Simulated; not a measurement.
# Cl4Si6Hg2, RPBE with spin-orbit coupling: a self-consistent calculation at fixed positions

Program: an electronic-structure code (development build), plane waves with its own PAW datasets. The cell is a known structure type with other elements put in, then strained and with its atoms displaced. It was generated, and needn't be a real material.

## Input

Lengths are in Å, energies in eV and positions fractional. Keys for the starting density, mixing and convergence are left out.

```yaml
crystal:
  lattice:
    - [-4.367332, 7.465288, 0.003982]
    - [4.257531, -0.06105, 4.457979]
    - [4.173156, 7.353094, -0.02047]
  atoms:
    - { symbol: Cl, position: [0.258536, 0.495107, 0.747822] }
    - { symbol: Cl, position: [0.742194, 0.51203, 0.251503] }
    - { symbol: Cl, position: [0.249378, 0.497165, 0.245299] }
    - { symbol: Cl, position: [0.746339, 0.498106, 0.758577] }
    - { symbol: Si, position: [0.823248, 0.979048, 0.349903] }
    - { symbol: Si, position: [0.175757, 0.023307, 0.660698] }
    - { symbol: Si, position: [0.674634, 0.991308, 0.168647] }
    - { symbol: Si, position: [0.327195, 0.007667, 0.820557] }
    - { symbol: Si, position: [0.151822, 0.972149, 0.170556] }
    - { symbol: Si, position: [0.837859, 0.008674, 0.826795] }
    - { symbol: Hg, position: [0.69095, 0.020392, 0.638858] }
    - { symbol: Hg, position: [0.339091, 0.976263, 0.333496] }
kpoints:
  mp_grid: { grid: [3, 4, 3], shift: [0.5, 0.5, 0.5] }
magnetization:
  noncollinear: true
  spin_orbit: true
scf:
  occupations: { method: cold, width: 0.0537 }
hamiltonian:
  pseudopotentials: { kind: paw_fr }
  xc: rpbe
basis:
  ecutwfc: 420
```

## Result

- Free energy: -35899.5271 eV per cell, -2991.6273 eV per atom (its zero depends on the PAW datasets)
- Energy extrapolated to zero smearing: -35899.5266 eV per cell
- Valence electrons: 92
- k-points at the start of the run: 18
- Spin: spinor wavefunctions, with every site's spin moment under 0.01 μB

Electrons near each atom are the smooth valence density's integral over a sphere (radii in Å: Cl 1.28, Si 1.40, Hg 1.40). The spheres may overlap, only waves up to 11 Å⁻¹ are summed, and the values aren't ionic charges.

| Atom | Electrons |
|---|---|
| Cl 1 | 6.09 |
| Cl 2 | 6.09 |
| Cl 3 | 6.12 |
| Cl 4 | 6.11 |
| Si 5 | 3.27 |
| Si 6 | 3.11 |
| Si 7 | 3.11 |
| Si 8 | 3.10 |
| Si 9 | 3.01 |
| Si 10 | 3.07 |
| Hg 11 | 18.79 |
| Hg 12 | 18.68 |

Long-wave Fourier components of the smooth valence density, as its integral over the cell times exp(-iG·r), in electrons:

| h k l | d, Å | Re | Im |
|---|---|---|---|
| 1 0 1 | 7.407 | -13.7 | 0.00 |
| 1 0 0 | 5.749 | -13.3 | 1.56 |
| 1 -1 0 | 5.727 | -14.9 | 2.05 |
| 0 0 1 | 5.678 | -17.4 | -1.51 |
| 0 1 1 | 5.645 | -12.0 | -1.15 |
| 0 1 0 | 4.470 | 24.1 | 0.65 |
| 1 -1 -1 | 4.269 | 26.5 | -6.01 |
| 2 0 1 | 3.894 | 25.1 | -3.45 |
| 2 -1 1 | 3.891 | 27.5 | -3.47 |
| 1 -1 1 | 3.831 | -8.65 | -0.08 |
| 1 0 2 | 3.829 | 25.4 | 2.59 |
| 1 1 1 | 3.823 | -14.6 | 0.14 |
| 1 1 2 | 3.814 | 26.9 | 2.75 |
| 2 -1 0 | 3.741 | -0.77 | 3.06 |

This state isn't known to be the ground state.
